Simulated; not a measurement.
# Al4I2La4, a composed functional: a self-consistent calculation at fixed positions

Program: an electronic-structure code (development build), plane waves with its own PAW datasets. The cell is disordered. It was generated, and needn't be a real material.

## Input

Lengths are in Å, energies in eV and positions fractional. Keys for the starting density, mixing and convergence are left out.

```yaml
crystal:
  lattice:
    - [7.478649, -0.274828, -0.475717]
    - [1.020291, 6.532464, 0.130145]
    - [0.71515, 1.401259, 6.51592]
  atoms:
    - { symbol: Al, position: [0.450042, 0.55997, 0.962926] }
    - { symbol: Al, position: [0.343438, 0.165474, 0.648451] }
    - { symbol: Al, position: [0.684782, 0.398783, 0.360238] }
    - { symbol: Al, position: [0.175888, 0.852845, 0.878117] }
    - { symbol: I, position: [0.444404, 0.74794, 0.504584] }
    - { symbol: I, position: [0.146442, 0.22668, 0.987422] }
    - { symbol: La, position: [0.145465, 0.535426, 0.30416] }
    - { symbol: La, position: [0.824779, 0.549545, 0.740028] }
    - { symbol: La, position: [0.683449, 0.020863, 0.945494] }
    - { symbol: La, position: [0.995847, 0.024352, 0.447942] }
kpoints:
  mp_grid: { grid: [3, 3, 3], shift: [0.0, 0.0, 0.5] }
magnetization:
  spin_polarized: false
scf:
  occupations: { method: fermi_dirac, width: 0.0995 }
  lower_state_search: "off"
hamiltonian:
  pseudopotentials: { kind: paw }
  xc:
    exchange: { pbe: { weight: 1.0, kappa: 1.035, mu: 0.1984 } }
    correlation: pbesol
basis:
  ecutwfc: 420
```

## Result

- Free energy: -42136.5283 eV per cell, -4213.6528 eV per atom (its zero depends on the PAW datasets)
- Energy extrapolated to zero smearing: -42136.3529 eV per cell
- Valence electrons: 90
- k-points at the start of the run: 14
- Spin: not polarised

Electrons near each atom are the smooth valence density's integral over a sphere (radii in Å: Al 1.40, I 1.40, La 1.40). The spheres may overlap, only waves up to 11 Å⁻¹ are summed, and the values aren't ionic charges.

| Atom | Electrons |
|---|---|
| Al 1 | 1.91 |
| Al 2 | 1.98 |
| Al 3 | 1.75 |
| Al 4 | 2.07 |
| I 5 | 15.10 |
| I 6 | 15.18 |
| La 7 | 8.27 |
| La 8 | 8.27 |
| La 9 | 8.14 |
| La 10 | 8.27 |

Long-wave Fourier components of the smooth valence density, as the integral over the cell of the density times exp(-iG·r), in electrons:

| h k l | d, Å | Re | Im |
|---|---|---|---|
| 1 0 0 | 7.447 | 6.53 | -10.7 |
| 0 0 1 | 6.503 | -2.59 | 4.34 |
| 0 1 0 | 6.377 | 1.00 | 1.60 |
| 0 1 1 | 5.221 | 3.68 | -22.5 |
| 1 1 0 | 5.133 | -4.58 | -16.5 |
| 1 0 1 | 4.921 | 0.18 | -4.39 |
| 1 0 -1 | 4.876 | 19.2 | 3.57 |
| 1 -1 0 | 4.598 | 4.93 | 20.1 |
| 1 1 1 | 4.487 | -9.24 | 2.01 |
| 1 -1 -1 | 4.091 | 0.32 | -3.22 |
| 0 1 -1 | 4.090 | 4.35 | -24.5 |
| 2 0 0 | 3.724 | 2.27 | -8.40 |
| 1 1 -1 | 3.688 | -23.1 | 11.7 |
| 1 -1 1 | 3.490 | 14.7 | -0.50 |

This state isn't known to be the ground state.
